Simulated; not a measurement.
# Cl7Mg2K3, r2SCAN: a self-consistent calculation at fixed positions

Program: an electronic-structure code (development build), plane waves with its own PAW datasets. The cell is a known structure type with other elements put in, at an estimated volume. It was generated, and needn't be a real material.

## Input

Lengths are in Å, energies in eV and positions fractional. Keys for the starting density, mixing and convergence are left out.

```yaml
crystal:
  lattice:
    - [0.0, 4.889153, 0.0]
    - [4.889153, 0.0, 0.0]
    - [2.444576, 2.444576, -12.731161]
  atoms:
    - { symbol: Cl, position: [0.5, 0.5, 0.0] }
    - { symbol: Cl, position: [0.6002, 0.1002, 0.7996] }
    - { symbol: Cl, position: [0.1002, 0.6002, 0.7996] }
    - { symbol: Cl, position: [0.3998, 0.8998, 0.2004] }
    - { symbol: Cl, position: [0.8998, 0.3998, 0.2004] }
    - { symbol: Mg, position: [0.4021, 0.4021, 0.1958] }
    - { symbol: Mg, position: [0.5979, 0.5979, 0.8042] }
    - { symbol: K, position: [0.1899, 0.1899, 0.6202] }
    - { symbol: K, position: [0.8101, 0.8101, 0.3798] }
    - { symbol: Cl, position: [0.3091, 0.3091, 0.3818] }
    - { symbol: Cl, position: [0.6909, 0.6909, 0.6182] }
    - { symbol: K, position: [0.0, 0.0, 0.0] }
kpoints:
  mp_grid: { grid: [4, 4, 2], shift: [0.5, 0.5, 0.0] }
magnetization:
  spin_polarized: false
scf:
  occupations: { method: methfessel_paxton, width: 0.0197 }
  lower_state_search: "off"
hamiltonian:
  pseudopotentials: { kind: paw }
  xc: r2scan
basis:
  ecutwfc: 500
```

## Result

- Free energy: -16091.1950 eV per cell, -1340.9329 eV per atom (its zero depends on the PAW datasets)
- Energy extrapolated to zero smearing: -16091.1950 eV per cell
- Valence electrons: 96
- k-points at the start of the run: 12
- Spin: not polarised

Electrons near each atom are the smooth valence density's integral over a sphere (radii in Å: Cl 1.28, Mg 1.40, K 1.40). The spheres may overlap, only waves up to 11 Å⁻¹ are summed, and the values aren't ionic charges.

| Atom | Electrons |
|---|---|
| Cl 1 | 6.29 |
| Cl 2 | 6.32 |
| Cl 3 | 6.32 |
| Cl 4 | 6.32 |
| Cl 5 | 6.32 |
| Mg 6 | 9.14 |
| Mg 7 | 9.14 |
| K 8 | 7.81 |
| K 9 | 7.81 |
| Cl 10 | 6.28 |
| Cl 11 | 6.28 |
| K 12 | 7.79 |

Long-wave Fourier components of the smooth valence density, as its integral over the cell times exp(-iG·r), in electrons:

| h k l | d, Å | Re | Im |
|---|---|---|---|
| 0 0 1 | 12.731 | 7.64 | 0.00 |
| 0 0 2 | 6.366 | -18.0 | 0.00 |
| 0 1 0 | 4.801 | -11.1 | 0.00 |
| 0 1 1 | 4.801 | -11.1 | 0.00 |
| 1 0 0 | 4.801 | -11.1 | 0.00 |
| 1 0 1 | 4.801 | -11.1 | 0.00 |
| 0 0 3 | 4.244 | -3.89 | 0.00 |
| 0 1 2 | 4.237 | 3.19 | 0.00 |
| 0 1 -1 | 4.237 | 3.19 | 0.00 |
| 1 0 2 | 4.237 | 3.19 | 0.00 |
| 1 0 -1 | 4.237 | 3.19 | 0.00 |
| 0 1 3 | 3.527 | 18.8 | 0.00 |
| 0 1 -2 | 3.527 | 18.8 | 0.00 |
| 1 0 3 | 3.527 | 18.8 | 0.00 |

This state isn't known to be the ground state.
